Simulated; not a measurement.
# Li3Sb3O3Cu, PBE: a self-consistent calculation at fixed positions

Program: an electronic-structure code (development build), plane waves with its own PAW datasets. The cell is a known structure type with other elements put in, at an estimated volume. It was generated, and needn't be a real material.

## Input

Lengths are in Å, energies in eV and positions fractional. Keys for the starting density, mixing and convergence are left out.

```yaml
crystal:
  lattice:
    - [0.0, -3.35728094, 4.82987499]
    - [2.83677669, -1.79555941, -4.82987499]
    - [6.09829737, 0.0, 0.0]
  atoms:
    - { symbol: Li, position: [0.2275, 0.455, 0.3175] }
    - { symbol: Sb, position: [0.8246, 0.9566, 0.6908] }
    - { symbol: Sb, position: [0.3526, 0.1772, 0.6908] }
    - { symbol: Sb, position: [0.132, 0.4846, 0.6908] }
    - { symbol: O, position: [0.2542, 0.1548, 0.1533] }
    - { symbol: O, position: [0.6919, 0.9461, 0.1533] }
    - { symbol: O, position: [0.9006, 0.5925, 0.1533] }
    - { symbol: Cu, position: [0.0, 0.0, 0.0], spin: 1.0 }
    - { symbol: Li, position: [0.7349, 0.4698, 0.7953] }
    - { symbol: Li, position: [0.51, 0.02, 0.47] }
kpoints:
  mp_grid: { grid: [4, 4, 4], shift: [0.0, 0.0, 0.0] }
magnetization:
  spin_polarized: true
scf:
  occupations: { method: fermi_dirac }
hamiltonian:
  pseudopotentials: { kind: paw }
  xc: pbe
basis:
  ecutwfc: 420
```

## Result

- Free energy: -28384.5898 eV per cell, -2838.4590 eV per atom (its zero depends on the PAW datasets)
- Energy extrapolated to zero smearing: -28384.5391 eV per cell
- Valence electrons: 91
- k-points at the start of the run: 36 (the crystal's symmetry wasn't imposed)
- Spin: collinear, with every site's spin moment under 0.01 μB

Electrons near each atom are the smooth valence density's integral over a sphere (radii in Å: Li 1.40, Sb 1.40, O 0.95, Cu 1.40). The spheres may overlap, only waves up to 11 Å⁻¹ are summed, and the values aren't ionic charges.

| Atom | Electrons |
|---|---|
| Li 1 | 3.02 |
| Sb 2 | 13.45 |
| Sb 3 | 13.45 |
| Sb 4 | 13.45 |
| O 5 | 5.48 |
| O 6 | 5.48 |
| O 7 | 5.48 |
| Cu 8 | 20.62 |
| Li 9 | 3.16 |
| Li 10 | 3.22 |

Long-wave Fourier components of the smooth valence density, as its integral over the cell times exp(-iG·r), in electrons:

| h k l | d, Å | Re | Im |
|---|---|---|---|
| 0 0 1 | 5.065 | 10.6 | 19.7 |
| 1 0 0 | 4.830 | 23.2 | -4.63 |
| 0 1 1 | 4.830 | 23.2 | 4.63 |
| 1 -1 0 | 4.830 | 23.2 | 4.63 |
| 0 1 0 | 4.231 | 22.3 | -9.18 |
| 1 0 1 | 4.231 | 22.3 | 9.18 |
| 1 -1 -1 | 4.231 | 22.3 | -9.18 |
| 1 0 -1 | 3.045 | 11.6 | 1.80 |
| 1 -1 1 | 3.045 | 11.6 | -1.80 |
| 0 1 2 | 3.045 | 11.6 | -1.80 |
| 1 1 1 | 2.941 | 4.13 | -8.69 |
| 1 -2 -1 | 2.941 | 4.13 | -8.69 |
| 2 -1 0 | 2.941 | 4.13 | 8.69 |
| 0 1 -1 | 2.610 | 6.96 | 1.95 |

This state isn't known to be the ground state.
